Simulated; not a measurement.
# Cu2Si2Ce2, PBE: a self-consistent calculation at fixed positions

Program: an electronic-structure code (development build), plane waves with its own PAW datasets. The cell matches entry 7221501 of the Crystallography Open Database, at 0.992 times its volume per atom.

## Input

Lengths are in Å, energies in eV and positions fractional. Keys for the starting density, mixing and convergence are left out.

```yaml
crystal:
  lattice:
    - [4.20869911, 0.0, 0.0]
    - [-2.10434955, 3.64484275, 0.0]
    - [0.0, 0.0, 7.9346257]
  atoms:
    - { symbol: Cu, position: [0.3333, 0.6667, 0.75] }
    - { symbol: Cu, position: [0.6666, 0.3333, 0.25] }
    - { symbol: Si, position: [0.3333, 0.6667, 0.25] }
    - { symbol: Si, position: [0.6666, 0.3333, 0.75] }
    - { symbol: Ce, position: [0.0, 0.0, 0.0] }
    - { symbol: Ce, position: [0.0, 0.0, 0.5] }
kpoints:
  mp_grid: { grid: [5, 5, 3], shift: [0.0, 0.0, 0.5] }
magnetization:
  spin_polarized: true
scf:
  occupations: { method: fermi_dirac }
hamiltonian:
  pseudopotentials: { kind: paw }
  xc: pbe
basis:
  ecutwfc: 420
```

## Result

- Free energy: -27676.6927 eV per cell, -4612.7821 eV per atom (its zero depends on the PAW datasets)
- Energy extrapolated to zero smearing: -27676.4919 eV per cell
- Valence electrons: 70
- k-points at the start of the run: 18
- Spin: collinear
- Total spin moment of the cell: about 1.5 μB

Electrons near each atom are the smooth valence density's integral over a sphere (radii in Å: Cu 1.40, Si 1.40, Ce 1.40). The spheres may overlap, only waves up to 11 Å⁻¹ are summed, and the values aren't ionic charges. The spin moments are the program's own, from other spheres that don't overlap.

| Atom | Electrons | Spin moment, μB |
|---|---|---|
| Cu 1 | 18.70 | 0.01 |
| Cu 2 | 18.70 | 0.01 |
| Si 3 | 3.45 | -0.02 |
| Si 4 | 3.45 | -0.02 |
| Ce 5 | 9.34 | 0.64 |
| Ce 6 | 9.34 | 0.64 |

Long-wave Fourier components of the smooth valence density, as its integral over the cell times exp(-iG·r), in electrons:

| h k l | d, Å | Re | Im |
|---|---|---|---|
| 0 0 2 | 3.967 | -22.9 | 0.00 |
| 0 1 0 | 3.645 | -5.40 | 0.00 |
| 1 0 0 | 3.645 | -5.41 | -0.01 |
| 1 -1 0 | 3.645 | -5.41 | -0.01 |
| 0 1 1 | 3.312 | -23.8 | 0.00 |
| 0 1 -1 | 3.312 | 23.8 | 0.00 |
| 1 0 1 | 3.312 | 23.8 | 0.01 |
| 1 0 -1 | 3.312 | -23.8 | -0.01 |
| 1 -1 1 | 3.312 | -23.8 | -0.01 |
| 1 -1 -1 | 3.312 | 23.8 | 0.01 |
| 0 1 2 | 2.684 | 21.8 | 0.00 |
| 0 1 -2 | 2.684 | 21.8 | 0.00 |
| 1 0 2 | 2.684 | 21.8 | 0.00 |
| 1 0 -2 | 2.684 | 21.8 | 0.00 |

This state isn't known to be the ground state. An open f shell has many self-consistent states, and a run often ends in a higher one.
